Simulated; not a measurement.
# Bi2Se4Al2, r2SCAN with spin-orbit coupling: a self-consistent calculation at fixed positions

Program: an electronic-structure code (development build), plane waves with its own PAW datasets. The cell is a known structure type with other elements put in, at an estimated volume. It was generated, and needn't be a real material.

## Input

Lengths are in Å, energies in eV and positions fractional. Keys for the starting density, mixing and convergence are left out.

```yaml
crystal:
  lattice:
    - [0.0, 0.0, 6.434444]
    - [4.135847, -4.135847, 3.217222]
    - [4.135847, 4.135847, -3.217222]
  atoms:
    - { symbol: Bi, position: [0.25, 0.0, 0.0] }
    - { symbol: Bi, position: [0.75, 0.0, 0.0] }
    - { symbol: Se, position: [0.6667, 0.5, 0.8334] }
    - { symbol: Se, position: [0.1667, 0.1666, 0.5] }
    - { symbol: Se, position: [0.3333, 0.5, 0.1666] }
    - { symbol: Se, position: [0.8333, 0.8334, 0.5] }
    - { symbol: Al, position: [0.75, 0.5, 0.5] }
    - { symbol: Al, position: [0.25, 0.5, 0.5] }
kpoints:
  mp_grid: { grid: [4, 3, 3], shift: [0.5, 0.5, 0.5] }
magnetization:
  noncollinear: true
  spin_orbit: true
scf:
  occupations: { method: fermi_dirac }
hamiltonian:
  pseudopotentials: { kind: paw_fr }
  xc: r2scan
basis:
  ecutwfc: 500
```

## Result

- Free energy: -47738.6105 eV per cell, -5967.3263 eV per atom (its zero depends on the PAW datasets)
- Energy extrapolated to zero smearing: -47738.5672 eV per cell
- Valence electrons: 100
- k-points at the start of the run: 12
- Spin: spinor wavefunctions, with every site's spin moment under 0.01 μB

Electrons near each atom are the smooth valence density's integral over a sphere (radii in Å: Bi 1.40, Se 1.40, Al 1.40). The spheres may overlap, only waves up to 11 Å⁻¹ are summed, and the values aren't ionic charges.

| Atom | Electrons |
|---|---|
| Bi 1 | 12.70 |
| Bi 2 | 12.70 |
| Se 3 | 15.03 |
| Se 4 | 15.03 |
| Se 5 | 15.03 |
| Se 6 | 15.03 |
| Al 7 | 1.97 |
| Al 8 | 1.97 |

Long-wave Fourier components of the smooth valence density, as its integral over the cell times exp(-iG·r), in electrons:

| h k l | d, Å | Re | Im |
|---|---|---|---|
| 0 0 1 | 5.849 | 6.67 | 0.00 |
| 0 1 0 | 5.849 | 6.67 | 0.00 |
| 0 1 1 | 4.136 | -2.74 | 0.00 |
| 0 1 -1 | 4.136 | -2.74 | 0.00 |
| 2 1 -1 | 3.217 | 27.9 | 0.00 |
| 1 0 1 | 3.207 | -34.2 | 0.00 |
| 1 0 -2 | 3.207 | 34.2 | 0.00 |
| 1 1 1 | 3.207 | 34.2 | 0.00 |
| 1 1 -2 | 3.207 | -34.2 | 0.00 |
| 1 2 0 | 3.207 | -34.2 | 0.00 |
| 1 2 -1 | 3.207 | 34.2 | 0.00 |
| 1 -1 0 | 3.207 | 34.2 | 0.00 |
| 1 -1 -1 | 3.207 | -34.2 | 0.00 |
| 0 0 2 | 2.925 | 26.7 | 0.00 |

This state isn't known to be the ground state.
